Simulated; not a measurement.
# Pd2F6Rb2Au2O4, PBE: a self-consistent calculation at fixed positions

Program: an electronic-structure code (development build), plane waves with its own PAW datasets. The cell is a stack of two films. It was generated, and needn't be a real material.

## Input

Lengths are in Å, energies in eV and positions fractional. Keys for the starting density, mixing and convergence are left out.

```yaml
crystal:
  lattice:
    - [5.699299, -0.00207, -0.0122]
    - [-0.00172, 4.849784, -0.019979]
    - [-0.022239, -0.043828, 10.629072]
  atoms:
    - { symbol: Pd, position: [0.982078, 0.24998, 0.251391] }
    - { symbol: Pd, position: [0.470548, 0.72954, 0.240583] }
    - { symbol: F, position: [0.659289, 0.415397, 0.298499] }
    - { symbol: F, position: [0.774985, 0.89394, 0.187421] }
    - { symbol: F, position: [0.941894, 0.403011, 0.057556] }
    - { symbol: F, position: [0.314299, 0.040328, 0.191182] }
    - { symbol: F, position: [0.177685, 0.583453, 0.293318] }
    - { symbol: F, position: [0.434203, 0.574694, 0.082226] }
    - { symbol: Rb, position: [0.305084, 0.239787, 0.922065] }
    - { symbol: Rb, position: [0.844094, 0.220187, 0.493008] }
    - { symbol: Au, position: [0.317945, 0.734783, 0.698559] }
    - { symbol: Au, position: [0.828783, 0.738455, 0.694261] }
    - { symbol: O, position: [0.576701, 0.712085, 0.56475] }
    - { symbol: O, position: [0.086433, 0.727061, 0.831825] }
    - { symbol: O, position: [0.569355, 0.732033, 0.837897] }
    - { symbol: O, position: [0.063258, 0.70897, 0.566854] }
kpoints:
  mp_grid: { grid: [3, 4, 2], shift: [0.0, 0.5, 0.0] }
magnetization:
  spin_polarized: false
scf:
  occupations: { method: fermi_dirac }
  lower_state_search: "off"
hamiltonian:
  pseudopotentials: { kind: paw }
  xc: pbe
basis:
  ecutwfc: 420
```

## Result

- Free energy: -53884.9141 eV per cell, -3367.8071 eV per atom (its zero depends on the PAW datasets)
- Energy extrapolated to zero smearing: -53884.7182 eV per cell
- Valence electrons: 158
- k-points at the start of the run: 12
- Spin: not polarised

Electrons near each atom are the smooth valence density's integral over a sphere (radii in Å: Pd 1.40, F 0.96, Rb 1.40, Au 1.40, O 0.95). The spheres may overlap, only waves up to 11 Å⁻¹ are summed, and the values aren't ionic charges.

| Atom | Electrons |
|---|---|
| Pd 1 | 17.10 |
| Pd 2 | 18.01 |
| F 3 | 6.72 |
| F 4 | 6.64 |
| F 5 | 6.57 |
| F 6 | 6.73 |
| F 7 | 6.73 |
| F 8 | 6.69 |
| Rb 9 | 7.50 |
| Rb 10 | 7.55 |
| Au 11 | 18.25 |
| Au 12 | 18.26 |
| O 13 | 5.58 |
| O 14 | 5.57 |
| O 15 | 5.48 |
| O 16 | 5.65 |

Long-wave Fourier components of the smooth valence density, as its integral over the cell times exp(-iG·r), in electrons:

| h k l | d, Å | Re | Im |
|---|---|---|---|
| 0 0 1 | 10.629 | -3.01 | -13.6 |
| 1 0 0 | 5.699 | 0.70 | -2.55 |
| 0 0 2 | 5.314 | -54.3 | -25.5 |
| 1 0 -1 | 5.032 | -9.75 | -13.6 |
| 1 0 1 | 5.014 | -4.64 | -9.52 |
| 0 1 0 | 4.850 | -17.9 | 40.6 |
| 0 1 -1 | 4.426 | 35.5 | -14.4 |
| 0 1 1 | 4.398 | -37.3 | -9.92 |
| 1 0 -2 | 3.895 | -0.14 | 4.26 |
| 1 0 2 | 3.879 | 8.20 | 5.39 |
| 1 -1 0 | 3.695 | -5.03 | 28.9 |
| 1 1 0 | 3.692 | 7.39 | -26.5 |
| 0 1 -2 | 3.597 | -25.2 | -26.6 |
| 0 1 2 | 3.568 | 21.2 | -31.1 |

This state isn't known to be the ground state.
